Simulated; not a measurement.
# Y2Ge2Ti2, r2SCAN: a self-consistent calculation at fixed positions

Program: an electronic-structure code (development build), plane waves with its own PAW datasets. The cell is strained, with displaced atoms. It was generated, and needn't be a real material.

## Input

Lengths are in Å, energies in eV and positions fractional. Keys for the starting density, mixing and convergence are left out.

```yaml
crystal:
  lattice:
    - [4.044858, 0.003885, -0.110154]
    - [0.003885, 4.206827, -0.049583]
    - [-0.207575, -0.093434, 7.513547]
  atoms:
    - { symbol: "Y", position: [0.297765, 0.25912, 0.656672] }
    - { symbol: "Y", position: [0.756209, 0.761545, 0.34854] }
    - { symbol: Ge, position: [0.29827, 0.227518, 0.279295] }
    - { symbol: Ge, position: [0.751545, 0.722892, 0.732679] }
    - { symbol: Ti, position: [0.691881, 0.261015, 0.996733] }
    - { symbol: Ti, position: [0.257307, 0.761349, 0.987761] }
kpoints:
  mp_grid: { grid: [5, 4, 3], shift: [0.5, 0.5, 0.0] }
magnetization:
  spin_polarized: false
scf:
  occupations: { method: fermi_dirac }
  lower_state_search: "off"
hamiltonian:
  pseudopotentials: { kind: paw }
  xc: r2scan
basis:
  ecutwfc: 500
```

## Result

- Free energy: -21337.6427 eV per cell, -3556.2738 eV per atom (its zero depends on the PAW datasets)
- Energy extrapolated to zero smearing: -21337.5596 eV per cell
- Valence electrons: 74
- k-points at the start of the run: 30
- Spin: not polarised

Electrons near each atom are the smooth valence density's integral over a sphere (radii in Å: Y 1.40, Ge 1.40, Ti 1.40). The spheres may overlap, only waves up to 11 Å⁻¹ are summed, and the values aren't ionic charges.

| Atom | Electrons |
|---|---|
| Y 1 | 8.96 |
| Y 2 | 8.90 |
| Ge 3 | 13.17 |
| Ge 4 | 13.22 |
| Ti 5 | 10.77 |
| Ti 6 | 10.74 |

Long-wave Fourier components of the smooth valence density, as its integral over the cell times exp(-iG·r), in electrons:

| h k l | d, Å | Re | Im |
|---|---|---|---|
| 0 0 1 | 7.503 | 7.23 | 1.39 |
| 0 1 0 | 4.206 | -0.22 | -0.10 |
| 1 0 0 | 4.040 | -8.78 | 0.21 |
| 0 0 2 | 3.752 | -8.71 | 3.43 |
| 0 1 -1 | 3.707 | 10.9 | 4.65 |
| 1 0 -1 | 3.642 | 8.11 | -1.56 |
| 0 1 1 | 3.632 | -11.1 | -3.38 |
| 1 0 1 | 3.479 | -11.8 | 1.27 |
| 1 1 0 | 2.915 | -15.0 | 3.54 |
| 1 -1 0 | 2.912 | 14.7 | -10.0 |
| 0 1 -2 | 2.834 | 4.67 | -1.62 |
| 1 0 -2 | 2.828 | 2.85 | -1.32 |
| 1 1 -1 | 2.770 | 19.0 | -0.80 |
| 0 1 2 | 2.767 | -3.84 | 1.28 |

This state isn't known to be the ground state.
